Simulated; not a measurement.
# Ta3O8Ca2, PBE: a self-consistent calculation at fixed positions

Program: an electronic-structure code (development build), plane waves with its own PAW datasets. The cell is a known structure type with other elements put in, at an estimated volume. It was generated, and needn't be a real material.

## Input

Lengths are in Å, energies in eV and positions fractional. Keys for the starting density, mixing and convergence are left out.

```yaml
crystal:
  lattice:
    - [0.0, 6.018406, 0.0]
    - [5.664564, -3.009203, 0.0]
    - [1.716094, 0.0, -4.784967]
  atoms:
    - { symbol: Ta, position: [0.25914, 0.0, 0.0] }
    - { symbol: Ta, position: [0.74086, 0.0, 0.0] }
    - { symbol: O, position: [0.60385, 0.2077, 0.03742] }
    - { symbol: O, position: [0.39615, 0.7923, 0.96258] }
    - { symbol: Ca, position: [0.72442, 0.44884, 0.33407] }
    - { symbol: Ca, position: [0.27558, 0.55116, 0.66593] }
    - { symbol: Ta, position: [0.0, 0.0, 0.5] }
    - { symbol: O, position: [0.32217, 0.20118, 0.60829] }
    - { symbol: O, position: [0.12099, 0.79882, 0.39171] }
    - { symbol: O, position: [0.67783, 0.79882, 0.39171] }
    - { symbol: O, position: [0.87901, 0.20118, 0.60829] }
    - { symbol: O, position: [0.09726, 0.19452, 0.09798] }
    - { symbol: O, position: [0.90274, 0.80548, 0.90202] }
kpoints:
  mp_grid: { grid: [4, 4, 4], shift: [0.0, 0.5, 0.5] }
magnetization:
  spin_polarized: false
scf:
  occupations: { method: fermi_dirac, width: 0.0278 }
  lower_state_search: "off"
hamiltonian:
  pseudopotentials: { kind: paw }
  xc: pbe
basis:
  ecutwfc: 420
```

## Result

- Free energy: -37983.1814 eV per cell, -2921.7832 eV per atom (its zero depends on the PAW datasets)
- Energy extrapolated to zero smearing: -37983.1745 eV per cell
- Valence electrons: 107
- k-points at the start of the run: 20
- Spin: not polarised

Electrons near each atom are the smooth valence density's integral over a sphere (radii in Å: Ta 1.40, O 0.95, Ca 1.40). The spheres may overlap, only waves up to 11 Å⁻¹ are summed, and the values aren't ionic charges.

| Atom | Electrons |
|---|---|
| Ta 1 | 12.42 |
| Ta 2 | 12.42 |
| O 3 | 5.87 |
| O 4 | 5.87 |
| Ca 5 | 8.56 |
| Ca 6 | 8.56 |
| Ta 7 | 12.46 |
| O 8 | 5.88 |
| O 9 | 5.88 |
| O 10 | 5.88 |
| O 11 | 5.88 |
| O 12 | 5.88 |
| O 13 | 5.88 |

Long-wave Fourier components of the smooth valence density, as its integral over the cell times exp(-iG·r), in electrons:

| h k l | d, Å | Re | Im |
|---|---|---|---|
| 0 1 0 | 5.332 | 28.6 | 0.00 |
| 1 0 0 | 5.241 | 9.72 | 0.00 |
| 1 -1 0 | 5.241 | 9.72 | 0.00 |
| 0 0 1 | 4.785 | 4.44 | 0.00 |
| 0 1 1 | 4.369 | 17.3 | 0.00 |
| 1 0 1 | 3.868 | -0.56 | 0.00 |
| 1 -1 -1 | 3.868 | -0.56 | 0.00 |
| 1 0 -1 | 3.274 | -19.9 | 0.00 |
| 1 -1 1 | 3.274 | -19.9 | 0.00 |
| 0 1 -1 | 3.082 | 12.1 | 0.00 |
| 1 1 0 | 3.061 | 11.2 | 0.00 |
| 1 -2 0 | 3.061 | 11.2 | 0.00 |
| 2 -1 0 | 3.009 | 5.89 | 0.00 |
| 1 1 1 | 3.005 | -17.5 | 0.00 |

This state isn't known to be the ground state.
